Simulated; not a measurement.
# Sb2Cd2Br2S4, r2SCAN: a self-consistent calculation at fixed positions

Program: an electronic-structure code (development build), plane waves with its own PAW datasets. The cell is strained, with displaced atoms. It was generated, and needn't be a real material.

## Input

Lengths are in Å, energies in eV and positions fractional. Keys for the starting density, mixing and convergence are left out.

```yaml
crystal:
  lattice:
    - [-0.000623, 3.761436, 0.009554]
    - [6.312317, -1.881743, 0.014119]
    - [0.154394, -0.023504, -9.338585]
  atoms:
    - { symbol: Sb, position: [0.24204, 0.570847, 0.324787] }
    - { symbol: Sb, position: [0.675475, 0.401693, 0.685273] }
    - { symbol: Cd, position: [0.00712, 0.009127, 0.010892] }
    - { symbol: Cd, position: [0.994459, 0.964639, 0.495126] }
    - { symbol: Br, position: [0.364879, 0.730035, 0.913912] }
    - { symbol: Br, position: [0.618851, 0.258851, 0.075936] }
    - { symbol: S, position: [0.362324, 0.706157, 0.539988] }
    - { symbol: S, position: [0.647596, 0.289358, 0.446498] }
    - { symbol: S, position: [0.953263, 0.820521, 0.258409] }
    - { symbol: S, position: [0.120122, 0.161074, 0.735109] }
kpoints:
  mp_grid: { grid: [5, 3, 2], shift: [0.5, 0.5, 0.0] }
magnetization:
  spin_polarized: false
scf:
  occupations: { method: fermi_dirac }
  lower_state_search: "off"
hamiltonian:
  pseudopotentials: { kind: paw }
  xc: r2scan
basis:
  ecutwfc: 500
```

## Result

- Free energy: -38747.7440 eV per cell, -3874.7744 eV per atom (its zero depends on the PAW datasets)
- Energy extrapolated to zero smearing: -38747.7439 eV per cell
- Valence electrons: 108
- k-points at the start of the run: 16
- Spin: not polarised

Electrons near each atom are the smooth valence density's integral over a sphere (radii in Å: Sb 1.40, Cd 1.40, Br 1.40, S 1.32). The spheres may overlap, only waves up to 11 Å⁻¹ are summed, and the values aren't ionic charges.

| Atom | Electrons |
|---|---|
| Sb 1 | 13.33 |
| Sb 2 | 13.19 |
| Cd 3 | 18.77 |
| Cd 4 | 18.86 |
| Br 5 | 6.14 |
| Br 6 | 6.22 |
| S 7 | 5.66 |
| S 8 | 5.47 |
| S 9 | 5.59 |
| S 10 | 5.53 |

Long-wave Fourier components of the smooth valence density, as the integral over the cell of the density times exp(-iG·r), in electrons:

| h k l | d, Å | Re | Im |
|---|---|---|---|
| 0 0 1 | 9.339 | -12.0 | -1.63 |
| 0 1 0 | 6.311 | 14.4 | 1.29 |
| 0 1 1 | 5.262 | 21.7 | -5.14 |
| 0 1 -1 | 5.197 | -1.10 | -3.72 |
| 0 0 2 | 4.670 | 22.1 | 0.34 |
| 0 1 2 | 3.778 | 23.8 | 0.49 |
| 0 1 -2 | 3.730 | 47.9 | 6.62 |
| 1 -1 0 | 3.605 | 19.9 | -5.26 |
| 1 0 0 | 3.604 | 22.0 | -2.80 |
| 1 -1 -1 | 3.373 | -7.08 | 0.23 |
| 1 0 -1 | 3.364 | 10.1 | 6.15 |
| 1 0 1 | 3.362 | -9.07 | -6.62 |
| 1 -1 1 | 3.353 | 11.1 | 4.69 |
| 0 2 0 | 3.156 | 20.9 | 4.98 |

This state isn't known to be the ground state.
